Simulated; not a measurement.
# N2P2O8, r2SCAN: a self-consistent calculation at fixed positions

Program: an electronic-structure code (development build), plane waves with its own PAW datasets. The cell is a known structure type with other elements put in, then strained and with its atoms displaced. It was generated, and needn't be a real material.

## Input

Lengths are in Å, energies in eV and positions fractional. Keys for the starting density, mixing and convergence are left out.

```yaml
crystal:
  lattice:
    - [4.229906, -0.046586, -0.014637]
    - [-0.067646, 6.345898, -0.037965]
    - [-0.458541, -0.020231, 4.205999]
  atoms:
    - { symbol: "N", position: [0.137946, 0.240291, 0.165109] }
    - { symbol: "N", position: [0.839142, 0.748248, 0.831905] }
    - { symbol: P, position: [0.374765, 0.757204, 0.29256] }
    - { symbol: P, position: [0.633339, 0.253379, 0.700746] }
    - { symbol: O, position: [0.686456, 0.745403, 0.23591] }
    - { symbol: O, position: [0.318936, 0.258449, 0.764756] }
    - { symbol: O, position: [0.592217, 0.250918, 0.366174] }
    - { symbol: O, position: [0.405631, 0.748039, 0.609632] }
    - { symbol: O, position: [0.200778, 0.572772, 0.169359] }
    - { symbol: O, position: [0.770977, 0.075472, 0.822467] }
    - { symbol: O, position: [0.793386, 0.420524, 0.821315] }
    - { symbol: O, position: [0.21675, 0.924119, 0.160873] }
kpoints:
  mp_grid: { grid: [4, 3, 4], shift: [0.5, 0.0, 0.5] }
magnetization:
  spin_polarized: false
scf:
  occupations: { method: fermi_dirac }
  lower_state_search: "off"
hamiltonian:
  pseudopotentials: { kind: paw }
  xc: r2scan
basis:
  ecutwfc: 500
```

## Result

- Free energy: -6805.8966 eV per cell, -567.1581 eV per atom (its zero depends on the PAW datasets)
- Energy extrapolated to zero smearing: -6805.8596 eV per cell
- Valence electrons: 68
- k-points at the start of the run: 24
- Spin: not polarised

Electrons near each atom are the smooth valence density's integral over a sphere (radii in Å: N 1.02, P 1.39, O 0.95). The spheres may overlap, only waves up to 11 Å⁻¹ are summed, and the values aren't ionic charges.

| Atom | Electrons |
|---|---|
| N 1 | 3.92 |
| N 2 | 3.93 |
| P 3 | 13.64 |
| P 4 | 13.80 |
| O 5 | 5.96 |
| O 6 | 5.94 |
| O 7 | 5.92 |
| O 8 | 6.03 |
| O 9 | 5.90 |
| O 10 | 6.01 |
| O 11 | 6.09 |
| O 12 | 6.03 |

Long-wave Fourier components of the smooth valence density, as its integral over the cell times exp(-iG·r), in electrons:

| h k l | d, Å | Re | Im |
|---|---|---|---|
| 0 1 0 | 6.344 | -0.26 | -0.21 |
| 0 0 1 | 4.204 | 5.52 | -0.12 |
| 1 0 0 | 4.203 | -7.26 | 0.54 |
| 1 -1 0 | 3.541 | -3.74 | 0.00 |
| 0 1 -1 | 3.524 | -8.80 | 0.02 |
| 0 1 1 | 3.485 | 9.42 | -0.57 |
| 1 1 0 | 3.467 | 2.27 | -0.14 |
| 0 2 0 | 3.172 | -17.2 | 0.23 |
| 1 0 -1 | 3.154 | 20.2 | 0.02 |
| 1 -1 -1 | 2.833 | 1.75 | -0.42 |
| 1 0 1 | 2.819 | -0.55 | -0.48 |
| 1 1 -1 | 2.815 | -1.36 | 0.26 |
| 1 -1 1 | 2.599 | 3.35 | -0.58 |
| 1 -2 0 | 2.560 | 9.92 | -0.28 |

This state isn't known to be the ground state.
